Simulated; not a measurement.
# YRbS2, a composed functional: a self-consistent calculation at fixed positions

Program: an electronic-structure code (development build), plane waves with its own PAW datasets. The cell is strained, with displaced atoms. It was generated, and needn't be a real material.

## Input

Lengths are in Å, energies in eV and positions fractional. Keys for the starting density, mixing and convergence are left out.

```yaml
crystal:
  lattice:
    - [3.966958, -0.025189, -0.023938]
    - [-2.005293, 3.451658, 0.027245]
    - [-2.035785, 1.192134, 7.536574]
  atoms:
    - { symbol: "Y", position: [0.552005, 0.537324, 0.490659] }
    - { symbol: Rb, position: [0.070314, 0.04388, 0.995873] }
    - { symbol: S, position: [0.268595, 0.782489, 0.700045] }
    - { symbol: S, position: [0.7259, 0.181056, 0.288606] }
kpoints:
  mp_grid: { grid: [5, 5, 3], shift: [0.0, 0.5, 0.5] }
magnetization:
  spin_polarized: false
scf:
  occupations: { method: fermi_dirac, width: 0.0144 }
  lower_state_search: "off"
hamiltonian:
  pseudopotentials: { kind: paw }
  xc:
    exchange: { pbe: { weight: 1.0, kappa: 1.244, mu: 0.2409 } }
    correlation: pbe
basis:
  ecutwfc: 420
```

## Result

- Free energy: -8977.6043 eV per cell, -2244.4011 eV per atom (its zero depends on the PAW datasets)
- Energy extrapolated to zero smearing: -8977.6043 eV per cell
- Valence electrons: 32
- k-points at the start of the run: 38
- Spin: not polarised

Electrons near each atom are the smooth valence density's integral over a sphere (radii in Å: Y 1.40, Rb 1.40, S 1.32). The spheres may overlap, only waves up to 11 Å⁻¹ are summed, and the values aren't ionic charges.

| Atom | Electrons |
|---|---|
| Y 1 | 8.87 |
| Rb 2 | 7.53 |
| S 3 | 5.42 |
| S 4 | 5.48 |

Long-wave Fourier components of the smooth valence density, as the integral over the cell of the density times exp(-iG·r), in electrons:

| h k l | d, Å | Re | Im |
|---|---|---|---|
| 0 0 1 | 7.519 | -4.69 | -0.44 |
| 0 0 2 | 3.759 | 5.44 | 0.58 |
| 1 -1 -1 | 3.423 | -0.49 | -0.12 |
| 0 1 0 | 3.395 | 1.00 | 0.31 |
| 1 0 0 | 3.376 | -2.10 | -0.16 |
| 0 1 1 | 3.297 | 3.99 | -3.15 |
| 1 -1 0 | 3.290 | 4.20 | -0.70 |
| 1 0 -1 | 3.276 | 3.77 | -4.19 |
| 1 -1 -2 | 2.966 | 14.0 | -2.81 |
| 0 1 -1 | 2.925 | 13.0 | -2.30 |
| 1 0 1 | 2.915 | 13.7 | -2.68 |
| 0 1 2 | 2.746 | -0.02 | -0.02 |
| 1 0 -2 | 2.732 | 1.87 | 0.15 |
| 1 -1 1 | 2.724 | 0.97 | -0.47 |

This state isn't known to be the ground state.
